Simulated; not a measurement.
# Bi2Os2, a composed functional: a self-consistent calculation at fixed positions

Program: an electronic-structure code (development build), plane waves with its own PAW datasets. The cell is a known structure type with other elements put in, at an estimated volume. It was generated, and needn't be a real material.

## Input

Lengths are in Å, energies in eV and positions fractional. Keys for the starting density, mixing and convergence are left out.

```yaml
crystal:
  lattice:
    - [4.65558895, 0.0, 0.0]
    - [0.0, 4.65558895, 0.0]
    - [0.0, 0.0, 4.43792559]
  atoms:
    - { symbol: Bi, position: [0.0, 0.5, 0.393], spin: 0.0 }
    - { symbol: Bi, position: [0.5, 0.0, 0.607], spin: 0.0 }
    - { symbol: Os, position: [0.0, 0.0, 0.0], spin: 2.0 }
    - { symbol: Os, position: [0.5, 0.5, 0.0], spin: 2.0 }
kpoints:
  mp_grid: { grid: [4, 4, 4], shift: [0, 0, 0] }
magnetization:
  spin_polarized: true
scf:
  occupations: { method: fermi_dirac }
hamiltonian:
  pseudopotentials: { kind: paw }
  xc:
    exchange: hjs_pbesol
    correlation: pbesol
    exx: { coeff: 0.185, omega: 0.166 }
basis:
  ecutwfc: 420
```

## Result

- Free energy: -47097.0818 eV per cell, -11774.2705 eV per atom (its zero depends on the PAW datasets)
- Energy extrapolated to zero smearing: -47097.0426 eV per cell
- Valence electrons: 62
- k-points at the start of the run: 18
- Spin: collinear
- Total spin moment of the cell: about 2.1 μB

Electrons near each atom are the smooth valence density's integral over a sphere (radii in Å: Bi 1.40, Os 1.40). The spheres may overlap, only waves up to 11 Å⁻¹ are summed, and the values aren't ionic charges. The spin moments are the program's own, from other spheres that don't overlap.

| Atom | Electrons | Spin moment, μB |
|---|---|---|
| Bi 1 | 12.81 | -0.03 |
| Bi 2 | 12.81 | -0.03 |
| Os 3 | 14.47 | 0.99 |
| Os 4 | 14.47 | 0.99 |

Long-wave Fourier components of the smooth valence density, as its integral over the cell times exp(-iG·r), in electrons:

| h k l | d, Å | Re | Im |
|---|---|---|---|
| 0 0 1 | 4.438 | 7.50 | 0.00 |
| 1 1 0 | 3.292 | 2.50 | 0.00 |
| 1 -1 0 | 3.292 | 2.50 | 0.00 |
| 0 1 1 | 3.212 | 0.00 | 10.5 |
| 0 1 -1 | 3.212 | 0.00 | -10.5 |
| 1 0 1 | 3.212 | 0.00 | -10.5 |
| 1 0 -1 | 3.212 | 0.00 | 10.5 |
| 1 1 1 | 2.644 | 26.2 | 0.00 |
| 1 1 -1 | 2.644 | 26.2 | 0.00 |
| 1 -1 1 | 2.644 | 26.2 | 0.00 |
| 1 -1 -1 | 2.644 | 26.2 | 0.00 |
| 0 2 0 | 2.328 | 24.6 | 0.00 |
| 2 0 0 | 2.328 | 24.6 | 0.00 |
| 0 0 2 | 2.219 | 14.5 | 0.00 |

This state isn't known to be the ground state.
